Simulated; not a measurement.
# Zr4Si24, a composed functional: a self-consistent calculation at fixed positions

Program: an electronic-structure code (development build), plane waves with its own PAW datasets. The cell is a slab in vacuum. It was generated, and needn't be a real material.

## Input

Lengths are in Å, energies in eV and positions fractional. Keys for the starting density, mixing and convergence are left out.

```yaml
crystal:
  lattice:
    - [4.985336, 0.0, 0.0]
    - [0.149032, 4.981873, 0.0]
    - [0.0, 0.0, 35.92953899]
  atoms:
    - { symbol: Zr, position: [0.047029, 0.018458, 0.34915801] }
    - { symbol: Zr, position: [0.077249, 0.110644, 0.48228584] }
    - { symbol: Zr, position: [0.118067, 0.174605, 0.62304919] }
    - { symbol: Zr, position: [0.167726, 0.213899, 0.76342585] }
    - { symbol: Si, position: [0.511409, 0.210299, 0.2757908] }
    - { symbol: Si, position: [0.558149, 0.298066, 0.41558295] }
    - { symbol: Si, position: [0.597744, 0.332032, 0.5549737] }
    - { symbol: Si, position: [0.625478, 0.396198, 0.69317335] }
    - { symbol: Si, position: [0.510986, 0.820322, 0.2780929] }
    - { symbol: Si, position: [0.553343, 0.866755, 0.41523306] }
    - { symbol: Si, position: [0.586097, 0.932751, 0.55403929] }
    - { symbol: Si, position: [0.646594, 0.996644, 0.69363606] }
    - { symbol: Si, position: [0.50107, 0.512348, 0.23657415] }
    - { symbol: Si, position: [0.528155, 0.565303, 0.37574336] }
    - { symbol: Si, position: [0.591547, 0.624141, 0.51451035] }
    - { symbol: Si, position: [0.612533, 0.685599, 0.65200122] }
    - { symbol: Si, position: [0.550367, 0.533292, 0.32069322] }
    - { symbol: Si, position: [0.582897, 0.572218, 0.45250895] }
    - { symbol: Si, position: [0.602121, 0.655857, 0.59425412] }
    - { symbol: Si, position: [0.629188, 0.726156, 0.73174662] }
    - { symbol: Si, position: [0.215623, 0.523446, 0.27832589] }
    - { symbol: Si, position: [0.267773, 0.579356, 0.41355471] }
    - { symbol: Si, position: [0.31091, 0.637419, 0.55554759] }
    - { symbol: Si, position: [0.358716, 0.704314, 0.6927417] }
    - { symbol: Si, position: [0.814603, 0.543076, 0.27570905] }
    - { symbol: Si, position: [0.849756, 0.578446, 0.41759729] }
    - { symbol: Si, position: [0.900043, 0.63414, 0.55277624] }
    - { symbol: Si, position: [0.938443, 0.691675, 0.69248419] }
kpoints:
  mp_grid: { grid: [4, 4, 1], shift: [0.5, 0.5, 0.0] }
magnetization:
  spin_polarized: false
scf:
  occupations: { method: fermi_dirac }
  lower_state_search: "off"
hamiltonian:
  pseudopotentials: { kind: paw }
  xc: { exchange: r2scan, correlation: pbe }
efield:
  axis: 3
  dipole_correction: true
  amplitude: -0.273
basis:
  ecutwfc: 500
```

## Result

- Free energy: -32043.6105 eV per cell, -1144.4147 eV per atom (its zero depends on the PAW datasets)
- Energy extrapolated to zero smearing: -32043.2320 eV per cell
- Valence electrons: 144
- k-points at the start of the run: 8
- Spin: not polarised

Electrons near each atom are the smooth valence density's integral over a sphere (radii in Å: Zr 1.40, Si 1.40). The spheres may overlap, only waves up to 11 Å⁻¹ are summed, and the values aren't ionic charges.

| Atom | Electrons |
|---|---|
| Zr 1 | 9.63 |
| Zr 2 | 9.64 |
| Zr 3 | 9.63 |
| Zr 4 | 9.63 |
| Si 5 | 4.57 |
| Si 6 | 5.22 |
| Si 7 | 4.81 |
| Si 8 | 4.83 |
| Si 9 | 4.88 |
| Si 10 | 4.94 |
| Si 11 | 4.97 |
| Si 12 | 5.00 |
| Si 13 | 4.33 |
| Si 14 | 5.21 |
| Si 15 | 4.74 |
| Si 16 | 4.82 |
| Si 17 | 4.57 |
| Si 18 | 5.25 |
| Si 19 | 4.90 |
| Si 20 | 4.64 |
| Si 21 | 4.66 |
| Si 22 | 5.15 |
| Si 23 | 5.03 |
| Si 24 | 5.19 |
| Si 25 | 4.72 |
| Si 26 | 5.09 |
| Si 27 | 4.71 |
| Si 28 | 4.59 |

Long-wave Fourier components of the smooth valence density, as its integral over the cell times exp(-iG·r), in electrons:

| h k l | d, Å | Re | Im |
|---|---|---|---|
| 0 0 1 | 35.929 | -81.1 | 4.04 |
| 0 0 2 | 17.965 | -13.1 | 2.25 |
| 0 0 3 | 11.976 | 22.8 | -5.03 |
| 0 0 4 | 8.982 | 10.3 | -1.54 |
| 0 0 5 | 7.186 | -6.98 | 2.44 |
| 0 0 6 | 5.988 | -11.2 | 3.03 |
| 0 0 7 | 5.133 | 4.08 | -0.61 |
| 1 0 0 | 4.983 | -3.90 | -4.84 |
| 0 1 0 | 4.982 | -3.27 | -2.22 |
| 1 0 1 | 4.936 | 4.53 | 4.87 |
| 1 0 -1 | 4.936 | -3.24 | -5.77 |
| 0 1 1 | 4.935 | 6.25 | 3.39 |
| 0 1 -1 | 4.935 | -6.08 | -6.73 |
| 1 0 2 | 4.802 | 5.93 | 6.61 |

This state isn't known to be the ground state.
